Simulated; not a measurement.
# N6Mn9, PBE: a self-consistent calculation at fixed positions

Program: an electronic-structure code (development build), plane waves with its own PAW datasets. The system is an isolated atom, molecule or cluster in a periodic box.

## Input

Lengths are in Å, energies in eV and positions fractional. Keys for the starting density, mixing and convergence are left out.

```yaml
crystal:
  lattice:
    - [16.516557, 0.0, 0.0]
    - [0.0, 16.516557, 0.0]
    - [0.0, 0.0, 16.516557]
  atoms:
    - { symbol: "N", position: [0.5, 0.5, 0.5] }
    - { symbol: Mn, position: [0.5, 0.5, 0.38748526] }
    - { symbol: Mn, position: [0.5, 0.61251474, 0.5] }
    - { symbol: Mn, position: [0.61251474, 0.5, 0.5] }
    - { symbol: Mn, position: [0.5, 0.5, 0.61251474] }
    - { symbol: Mn, position: [0.5, 0.38748526, 0.5] }
    - { symbol: Mn, position: [0.38748526, 0.5, 0.5] }
    - { symbol: "N", position: [0.72502948, 0.5, 0.5] }
    - { symbol: "N", position: [0.5, 0.72502948, 0.5] }
    - { symbol: "N", position: [0.27497052, 0.5, 0.5] }
    - { symbol: "N", position: [0.5, 0.5, 0.72502948] }
    - { symbol: Mn, position: [0.5, 0.72502948, 0.38748526] }
    - { symbol: Mn, position: [0.27497052, 0.5, 0.61251474] }
    - { symbol: Mn, position: [0.38748526, 0.72502948, 0.5] }
    - { symbol: "N", position: [0.5, 0.5, 0.27497052] }
kpoints:
  mp_grid: { grid: [1, 1, 1], shift: [0.0, 0.0, 0.0] }
magnetization:
  spin_polarized: false
scf:
  occupations: { method: fermi_dirac, width: 0.0528 }
  lower_state_search: "off"
hamiltonian:
  pseudopotentials: { kind: paw }
  xc: pbe
basis:
  ecutwfc: 420
```

## Result

- Free energy: -37357.8899 eV per cell, -2490.5260 eV per atom (its zero depends on the PAW datasets)
- Energy extrapolated to zero smearing: -37357.6472 eV per cell
- Valence electrons: 165
- k-points at the start of the run: 1
- Spin: not polarised

Electrons near each atom are the smooth valence density's integral over a sphere (radii in Å: N 1.02, Mn 1.40). The spheres may overlap, only waves up to 11 Å⁻¹ are summed, and the values aren't ionic charges.

| Atom | Electrons |
|---|---|
| N 1 | 5.44 |
| Mn 2 | 14.92 |
| Mn 3 | 15.07 |
| Mn 4 | 14.91 |
| Mn 5 | 14.92 |
| Mn 6 | 14.46 |
| Mn 7 | 15.00 |
| N 8 | 4.37 |
| N 9 | 4.86 |
| N 10 | 4.63 |
| N 11 | 4.38 |
| Mn 12 | 14.28 |
| Mn 13 | 14.21 |
| Mn 14 | 14.30 |
| N 15 | 4.38 |

Long-wave Fourier components of the smooth valence density, as its integral over the cell times exp(-iG·r), in electrons:

| h k l | d, Å | Re | Im |
|---|---|---|---|
| 0 0 1 | 16.517 | -140 | -0.06 |
| 0 1 0 | 16.517 | -127 | 33.9 |
| 1 0 0 | 16.517 | -131 | -23.8 |
| 0 1 1 | 11.679 | 115 | -37.9 |
| 0 1 -1 | 11.679 | 96.3 | -22.4 |
| 1 0 1 | 11.679 | 119 | 27.8 |
| 1 0 -1 | 11.679 | 101 | 12.4 |
| 1 1 0 | 11.679 | 106 | -14.5 |
| 1 -1 0 | 11.679 | 87.7 | 45.7 |
| 1 1 1 | 9.536 | -106 | 14.2 |
| 1 1 -1 | 9.536 | -70.0 | 14.4 |
| 1 -1 1 | 9.536 | -69.9 | -38.5 |
| 1 -1 -1 | 9.536 | -70.0 | -38.7 |
| 0 0 2 | 8.258 | 89.3 | 0.10 |

This state isn't known to be the ground state.
